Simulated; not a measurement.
# Pd2SnMn, a composed functional: a self-consistent calculation at fixed positions

Program: an electronic-structure code (development build), plane waves with its own PAW datasets. The cell is strained, with displaced atoms. It was generated, and needn't be a real material.

## Input

Lengths are in Å, energies in eV and positions fractional. Keys for the starting density, mixing and convergence are left out.

```yaml
crystal:
  lattice:
    - [0.050572, 3.122085, 3.243845]
    - [3.243225, 0.050577, 3.243841]
    - [3.246201, 3.125056, 0.0476]
  atoms:
    - { symbol: Pd, position: [0.502018, 0.49457, 0.496844] }
    - { symbol: Sn, position: [0.762768, 0.786616, 0.724898] }
    - { symbol: Mn, position: [0.167949, 0.209126, 0.277659] }
    - { symbol: Pd, position: [0.021933, 0.03319, 0.042776] }
kpoints:
  mp_grid: { grid: [3, 3, 3], shift: [0, 0, 0] }
magnetization:
  spin_polarized: false
scf:
  occupations: { method: fermi_dirac }
hamiltonian:
  pseudopotentials: { kind: paw }
  xc:
    exchange: pbe
    correlation: pbe
    exx: [{ coeff: 0.17, omega: 0.939 }, { coeff: 0.125 }]
basis:
  ecutwfc: 420
```

## Result

The hybrid ran on the mesh above. Its free energy and density were then corrected to a 5×5×5 mesh, by adding the change that a PBE run showed between the two meshes.

- Free energy: -23870.3931 eV per cell, -5967.5983 eV per atom (its zero depends on the PAW datasets)
- Valence electrons: 65
- k-points at the start of the run: 14
- Spin: not polarised

Electrons near each atom are the smooth valence density's integral over a sphere (radii in Å: Pd 1.40, Sn 1.40, Mn 1.40). The spheres may overlap, only waves up to 11 Å⁻¹ are summed, and the values aren't ionic charges.

| Atom | Electrons |
|---|---|
| Pd 1 | 17.53 |
| Sn 2 | 12.48 |
| Mn 3 | 14.89 |
| Pd 4 | 17.72 |

Long-wave Fourier components of the smooth valence density, as its integral over the cell times exp(-iG·r), in electrons:

| h k l | d, Å | Re | Im |
|---|---|---|---|
| 1 1 1 | 3.727 | -10.6 | -8.18 |
| 0 0 1 | 3.654 | -4.01 | -5.87 |
| 1 0 0 | 3.649 | 6.30 | -2.29 |
| 0 1 0 | 3.647 | 4.78 | -5.19 |
| 1 1 0 | 3.220 | 7.96 | -8.91 |
| 0 1 1 | 3.219 | 3.76 | -5.29 |
| 1 0 1 | 3.098 | 4.61 | -8.92 |
| 1 2 1 | 2.293 | 26.2 | -1.71 |
| 1 0 -1 | 2.260 | 29.7 | 4.77 |
| 1 1 2 | 2.251 | 27.9 | -2.72 |
| 2 1 1 | 2.249 | 24.5 | 0.41 |
| 0 1 -1 | 2.216 | 30.0 | 1.85 |
| 1 -1 0 | 2.213 | 30.8 | 3.19 |
| 1 2 2 | 1.954 | 2.01 | -7.84 |

This state isn't known to be the ground state.
